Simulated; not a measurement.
# Rh3CaNi2, r2SCAN: a self-consistent calculation at fixed positions

Program: an electronic-structure code (development build), plane waves with its own PAW datasets. The cell is a known structure type with other elements put in, then strained and with its atoms displaced. It was generated, and needn't be a real material.

## Input

Lengths are in Å, energies in eV and positions fractional. Keys for the starting density, mixing and convergence are left out.

```yaml
crystal:
  lattice:
    - [5.580733, 0.054058, 0.10043]
    - [-2.743551, 4.902159, -0.054963]
    - [0.052811, -0.002883, 2.964105]
  atoms:
    - { symbol: Rh, position: [0.495821, 0.004151, 0.995897] }
    - { symbol: Rh, position: [0.501108, 0.503268, 0.004973] }
    - { symbol: Rh, position: [0.994982, 0.498149, 0.997661] }
    - { symbol: Ca, position: [0.996034, 0.996469, 0.493976] }
    - { symbol: Ni, position: [0.337028, 0.667152, 0.500243] }
    - { symbol: Ni, position: [0.673957, 0.33138, 0.514568] }
kpoints:
  mp_grid: { grid: [4, 4, 6], shift: [0.0, 0.5, 0.0] }
magnetization:
  spin_polarized: false
scf:
  occupations: { method: fermi_dirac, width: 0.0324 }
  lower_state_search: "off"
hamiltonian:
  pseudopotentials: { kind: paw }
  xc: r2scan
basis:
  ecutwfc: 500
```

## Result

- Free energy: -32754.2413 eV per cell, -5459.0402 eV per atom (its zero depends on the PAW datasets)
- Energy extrapolated to zero smearing: -32754.2299 eV per cell
- Valence electrons: 97
- k-points at the start of the run: 48
- Spin: not polarised

Electrons near each atom are the smooth valence density's integral over a sphere (radii in Å: Rh 1.40, Ca 1.40, Ni 1.38). The spheres may overlap, only waves up to 11 Å⁻¹ are summed, and the values aren't ionic charges.

| Atom | Electrons |
|---|---|
| Rh 1 | 16.89 |
| Rh 2 | 16.96 |
| Rh 3 | 16.95 |
| Ca 4 | 8.56 |
| Ni 5 | 19.20 |
| Ni 6 | 19.33 |

Long-wave Fourier components of the smooth valence density, as its integral over the cell times exp(-iG·r), in electrons:

| h k l | d, Å | Re | Im |
|---|---|---|---|
| 0 1 0 | 4.928 | -22.3 | -0.14 |
| 1 0 0 | 4.895 | -22.2 | 0.91 |
| 1 -1 0 | 4.815 | -22.9 | -0.16 |
| 0 0 1 | 2.963 | -0.73 | 1.15 |
| 1 1 0 | 2.855 | 21.5 | -1.27 |
| 1 -2 0 | 2.807 | 21.3 | -2.32 |
| 2 -1 0 | 2.789 | 21.2 | -1.59 |
| 1 0 1 | 2.569 | -2.85 | -0.92 |
| 1 -1 1 | 2.560 | -0.24 | -2.59 |
| 0 1 -1 | 2.542 | -2.70 | 0.11 |
| 0 1 1 | 2.537 | -0.69 | -0.62 |
| 1 0 -1 | 2.501 | -0.67 | 0.16 |
| 1 -1 -1 | 2.488 | -1.91 | 0.37 |
| 0 2 0 | 2.464 | 18.5 | -0.53 |

This state isn't known to be the ground state.
